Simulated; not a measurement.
# Rb2Pa2F12, PBE: a self-consistent calculation at fixed positions

Program: an electronic-structure code (development build), plane waves with its own PAW datasets. The cell is strained, with displaced atoms. It was generated, and needn't be a real material.

## Input

Lengths are in Å, energies in eV and positions fractional. Keys for the starting density, mixing and convergence are left out.

```yaml
crystal:
  lattice:
    - [3.998314, 5.964663, -0.030874]
    - [4.096051, -6.030078, 0.03806]
    - [-0.005233, 0.033597, -5.884795]
  atoms:
    - { symbol: Rb, position: [0.245821, 0.752559, 0.555213] }
    - { symbol: Rb, position: [0.741188, 0.244882, 0.445635] }
    - { symbol: Pa, position: [0.502151, 0.000555, 0.996727] }
    - { symbol: Pa, position: [0.01577, 0.499124, 0.003934] }
    - { symbol: F, position: [0.416571, 0.551103, 0.857923] }
    - { symbol: F, position: [0.06759, 0.918632, 0.842251] }
    - { symbol: F, position: [0.573581, 0.435818, 0.14588] }
    - { symbol: F, position: [0.933452, 0.079008, 0.139728] }
    - { symbol: F, position: [0.684685, 0.925085, 0.743281] }
    - { symbol: F, position: [0.797997, 0.56231, 0.745789] }
    - { symbol: F, position: [0.920077, 0.690094, 0.245511] }
    - { symbol: F, position: [0.571292, 0.812827, 0.246031] }
    - { symbol: F, position: [0.319568, 0.062633, 0.248865] }
    - { symbol: F, position: [0.179993, 0.421508, 0.228666] }
    - { symbol: F, position: [0.073697, 0.307961, 0.755941] }
    - { symbol: F, position: [0.415883, 0.173439, 0.742047] }
kpoints:
  mp_grid: { grid: [3, 3, 3], shift: [0.0, 0.0, 0.5] }
magnetization:
  spin_polarized: false
scf:
  occupations: { method: methfessel_paxton, width: 0.0814 }
  lower_state_search: "off"
hamiltonian:
  pseudopotentials: { kind: paw }
  xc: pbe
basis:
  ecutwfc: 420
```

## Result

- Free energy: -43538.6555 eV per cell, -2721.1660 eV per atom (its zero depends on the PAW datasets)
- Energy extrapolated to zero smearing: -43538.6555 eV per cell
- Valence electrons: 128
- k-points at the start of the run: 14
- Spin: not polarised

Electrons near each atom are the smooth valence density's integral over a sphere (radii in Å: Rb 1.40, Pa 1.40, F 0.96). The spheres may overlap, only waves up to 11 Å⁻¹ are summed, and the values aren't ionic charges.

| Atom | Electrons |
|---|---|
| Rb 1 | 7.51 |
| Rb 2 | 7.50 |
| Pa 3 | 9.65 |
| Pa 4 | 9.71 |
| F 5 | 6.54 |
| F 6 | 6.55 |
| F 7 | 6.53 |
| F 8 | 6.55 |
| F 9 | 6.63 |
| F 10 | 6.59 |
| F 11 | 6.60 |
| F 12 | 6.63 |
| F 13 | 6.65 |
| F 14 | 6.70 |
| F 15 | 6.64 |
| F 16 | 6.63 |

Long-wave Fourier components of the smooth valence density, as the integral over the cell of the density times exp(-iG·r), in electrons:

| h k l | d, Å | Re | Im |
|---|---|---|---|
| 0 1 0 | 6.760 | 0.44 | -0.39 |
| 1 0 0 | 6.659 | -0.43 | -0.98 |
| 1 -1 0 | 5.997 | -12.2 | 0.34 |
| 0 0 1 | 5.885 | 22.3 | 0.47 |
| 0 1 -1 | 4.456 | -1.93 | -1.34 |
| 0 1 1 | 4.421 | -2.11 | -0.22 |
| 1 0 1 | 4.420 | 2.69 | -1.54 |
| 1 0 -1 | 4.399 | -0.63 | -1.90 |
| 1 -1 1 | 4.224 | 6.90 | 3.70 |
| 1 -1 -1 | 4.176 | 5.61 | 1.97 |
| 1 1 0 | 4.047 | -15.1 | -0.13 |
| 1 -2 0 | 3.608 | -4.15 | -1.24 |
| 2 -1 0 | 3.561 | 1.27 | 2.65 |
| 0 2 0 | 3.380 | 15.6 | 1.20 |

This state isn't known to be the ground state.
